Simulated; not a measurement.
# H4In6K, r2SCAN with spin-orbit coupling: a self-consistent calculation at fixed positions

Program: an electronic-structure code (development build), plane waves with its own PAW datasets. The cell is a known structure type with other elements put in, at an estimated volume. It was generated, and needn't be a real material.

## Input

Lengths are in Å, energies in eV and positions fractional. Keys for the starting density, mixing and convergence are left out.

```yaml
crystal:
  lattice:
    - [7.459692, 0.0, 0.0]
    - [-3.729846, 6.460283, 0.0]
    - [0.0, 0.0, 4.111296]
  atoms:
    - { symbol: H, position: [0.3333, 0.6667, 0.0] }
    - { symbol: H, position: [0.79441, 0.20559, 0.5] }
    - { symbol: H, position: [0.41118, 0.20559, 0.5] }
    - { symbol: H, position: [0.79441, 0.58882, 0.5] }
    - { symbol: In, position: [0.19539, 0.80461, 0.5] }
    - { symbol: In, position: [0.60922, 0.80461, 0.5] }
    - { symbol: In, position: [0.19539, 0.39078, 0.5] }
    - { symbol: In, position: [0.53424, 0.46576, 0.0] }
    - { symbol: In, position: [0.93152, 0.46576, 0.0] }
    - { symbol: In, position: [0.53424, 0.06848, 0.0] }
    - { symbol: K, position: [0.0, 0.0, 0.0] }
kpoints:
  mp_grid: { grid: [3, 3, 5], shift: [0.0, 0.0, 0.5] }
magnetization:
  noncollinear: true
  spin_orbit: true
scf:
  occupations: { method: fermi_dirac, width: 0.123 }
hamiltonian:
  pseudopotentials: { kind: paw_fr }
  xc: r2scan
basis:
  ecutwfc: 500
```

## Result

- Free energy: -35213.9900 eV per cell, -3201.2718 eV per atom (its zero depends on the PAW datasets)
- Energy extrapolated to zero smearing: -35213.9200 eV per cell
- Valence electrons: 91
- k-points at the start of the run: 12
- Spin: spinor wavefunctions, with every site's spin moment under 0.01 μB

Electrons near each atom are the smooth valence density's integral over a sphere (radii in Å: H 0.66, In 1.40, K 1.40). The spheres may overlap, only waves up to 11 Å⁻¹ are summed, and the values aren't ionic charges.

| Atom | Electrons |
|---|---|
| H 1 | 0.54 |
| H 2 | 0.53 |
| H 3 | 0.53 |
| H 4 | 0.53 |
| In 5 | 11.46 |
| In 6 | 11.46 |
| In 7 | 11.46 |
| In 8 | 11.42 |
| In 9 | 11.42 |
| In 10 | 11.42 |
| K 11 | 7.92 |

Long-wave Fourier components of the smooth valence density, as its integral over the cell times exp(-iG·r), in electrons:

| h k l | d, Å | Re | Im |
|---|---|---|---|
| 0 1 0 | 6.460 | -6.08 | 4.09 |
| 1 0 0 | 6.460 | -6.08 | -4.09 |
| 1 -1 0 | 6.460 | -6.08 | 4.09 |
| 0 0 1 | 4.111 | 4.62 | 0.00 |
| 1 1 0 | 3.730 | -5.35 | 0.00 |
| 1 -2 0 | 3.730 | -5.35 | 0.00 |
| 2 -1 0 | 3.730 | -5.35 | 0.00 |
| 0 1 1 | 3.469 | -2.54 | -16.0 |
| 0 1 -1 | 3.469 | -2.54 | -16.0 |
| 1 0 1 | 3.469 | -2.54 | 16.0 |
| 1 0 -1 | 3.469 | -2.54 | 16.0 |
| 1 -1 1 | 3.469 | -2.54 | -16.0 |
| 1 -1 -1 | 3.469 | -2.54 | -16.0 |
| 0 2 0 | 3.230 | 12.9 | 16.6 |

This state isn't known to be the ground state.
